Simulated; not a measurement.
# K4Ba, LDA: a self-consistent calculation at fixed positions

Program: an electronic-structure code (development build), plane waves with its own PAW datasets. The cell is a known structure type with other elements put in, at an estimated volume. It was generated, and needn't be a real material.

## Input

Lengths are in Å, energies in eV and positions fractional. Keys for the starting density, mixing and convergence are left out.

```yaml
crystal:
  lattice:
    - [0.0, 5.491381, 0.0]
    - [5.491381, 0.0, 0.0]
    - [2.74569, 2.74569, -6.508972]
  atoms:
    - { symbol: K, position: [0.75, 0.25, 0.5] }
    - { symbol: K, position: [0.25, 0.75, 0.5] }
    - { symbol: K, position: [0.377, 0.377, 0.246] }
    - { symbol: K, position: [0.623, 0.623, 0.754] }
    - { symbol: Ba, position: [0.0, 0.0, 0.0] }
kpoints:
  mp_grid: { grid: [4, 4, 3], shift: [0.0, 0.0, 0.0] }
magnetization:
  spin_polarized: false
scf:
  occupations: { method: fermi_dirac }
  lower_state_search: "off"
hamiltonian:
  pseudopotentials: { kind: paw }
  xc: lda
basis:
  ecutwfc: 420
```

## Result

- Free energy: -11762.0604 eV per cell, -2352.4121 eV per atom (its zero depends on the PAW datasets)
- Energy extrapolated to zero smearing: -11761.9778 eV per cell
- Valence electrons: 46
- k-points at the start of the run: 17
- Spin: not polarised

Electrons near each atom are the smooth valence density's integral over a sphere (radii in Å: K 1.40, Ba 1.40). The spheres may overlap, only waves up to 11 Å⁻¹ are summed, and the values aren't ionic charges.

| Atom | Electrons |
|---|---|
| K 1 | 7.91 |
| K 2 | 7.91 |
| K 3 | 7.90 |
| K 4 | 7.90 |
| Ba 5 | 7.34 |

Long-wave Fourier components of the smooth valence density, as its integral over the cell times exp(-iG·r), in electrons:

| h k l | d, Å | Re | Im |
|---|---|---|---|
| 0 0 1 | 6.509 | -7.22 | 0.00 |
| 0 1 0 | 5.060 | -3.47 | 0.00 |
| 0 1 1 | 5.060 | -3.47 | 0.00 |
| 1 0 0 | 5.060 | -3.47 | 0.00 |
| 1 0 1 | 5.060 | -3.47 | 0.00 |
| 1 1 1 | 3.883 | 4.90 | 0.00 |
| 1 -1 0 | 3.883 | 4.91 | 0.00 |
| 0 1 2 | 3.405 | 11.6 | 0.00 |
| 1 0 2 | 3.405 | 11.6 | 0.00 |
| 0 1 -1 | 3.405 | 11.6 | 0.00 |
| 1 0 -1 | 3.405 | 11.6 | 0.00 |
| 1 1 2 | 3.335 | 15.1 | 0.00 |
| 1 1 0 | 3.335 | 15.1 | 0.00 |
| 1 -1 1 | 3.335 | 15.1 | 0.00 |

This state isn't known to be the ground state.
